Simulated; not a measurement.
# Co2HoSi2, PBE: a self-consistent calculation at fixed positions

Program: an electronic-structure code (development build), plane waves with its own PAW datasets. The cell is a known structure type with other elements put in, then strained and with its atoms displaced. It was generated, and needn't be a real material.

## Input

Lengths are in Å, energies in eV and positions fractional. Keys for the starting density, mixing and convergence are left out.

```yaml
crystal:
  lattice:
    - [-0.051182, 4.00465, -0.034809]
    - [4.248135, -0.051182, -0.04253]
    - [2.147494, 2.016853, -4.910439]
  atoms:
    - { symbol: Co, position: [0.734506, 0.223783, 0.56008] }
    - { symbol: Co, position: [0.242724, 0.726825, 0.517511] }
    - { symbol: Ho, position: [0.994847, 0.99231, 0.005628] }
    - { symbol: Si, position: [0.391364, 0.326317, 0.258864] }
    - { symbol: Si, position: [0.641115, 0.630493, 0.740713] }
kpoints:
  mp_grid: { grid: [5, 5, 4], shift: [0.5, 0.5, 0.0] }
magnetization:
  spin_polarized: false
scf:
  occupations: { method: fermi_dirac }
  lower_state_search: "off"
hamiltonian:
  pseudopotentials: { kind: paw }
  xc: pbe
basis:
  ecutwfc: 420
```

## Result

- Free energy: -22843.7875 eV per cell, -4568.7575 eV per atom (its zero depends on the PAW datasets)
- Energy extrapolated to zero smearing: -22843.3974 eV per cell
- Valence electrons: 63
- k-points at the start of the run: 51
- Spin: not polarised

Electrons near each atom are the smooth valence density's integral over a sphere (radii in Å: Co 1.39, Ho 1.40, Si 1.40). The spheres may overlap, only waves up to 11 Å⁻¹ are summed, and the values aren't ionic charges.

| Atom | Electrons |
|---|---|
| Co 1 | 16.77 |
| Co 2 | 16.81 |
| Ho 3 | 18.89 |
| Si 4 | 3.42 |
| Si 5 | 3.75 |

Long-wave Fourier components of the smooth valence density, as its integral over the cell times exp(-iG·r), in electrons:

| h k l | d, Å | Re | Im |
|---|---|---|---|
| 0 0 1 | 4.870 | -11.9 | 6.62 |
| 0 1 1 | 3.922 | 16.4 | -0.54 |
| 0 1 0 | 3.864 | 13.9 | 0.52 |
| 1 0 1 | 3.725 | 10.1 | 0.71 |
| 1 0 0 | 3.680 | 12.2 | 0.71 |
| 1 -1 0 | 2.950 | -9.61 | 1.38 |
| 1 1 1 | 2.877 | -9.57 | 1.09 |
| 0 1 2 | 2.605 | 7.46 | 1.79 |
| 0 1 -1 | 2.554 | 9.94 | -0.13 |
| 1 0 2 | 2.543 | 17.9 | -2.78 |
| 1 -1 -1 | 2.525 | 34.2 | 3.81 |
| 1 -1 1 | 2.522 | 33.0 | -7.79 |
| 1 1 2 | 2.506 | 33.2 | -5.57 |
| 1 0 -1 | 2.501 | 15.9 | 1.83 |

This state isn't known to be the ground state.
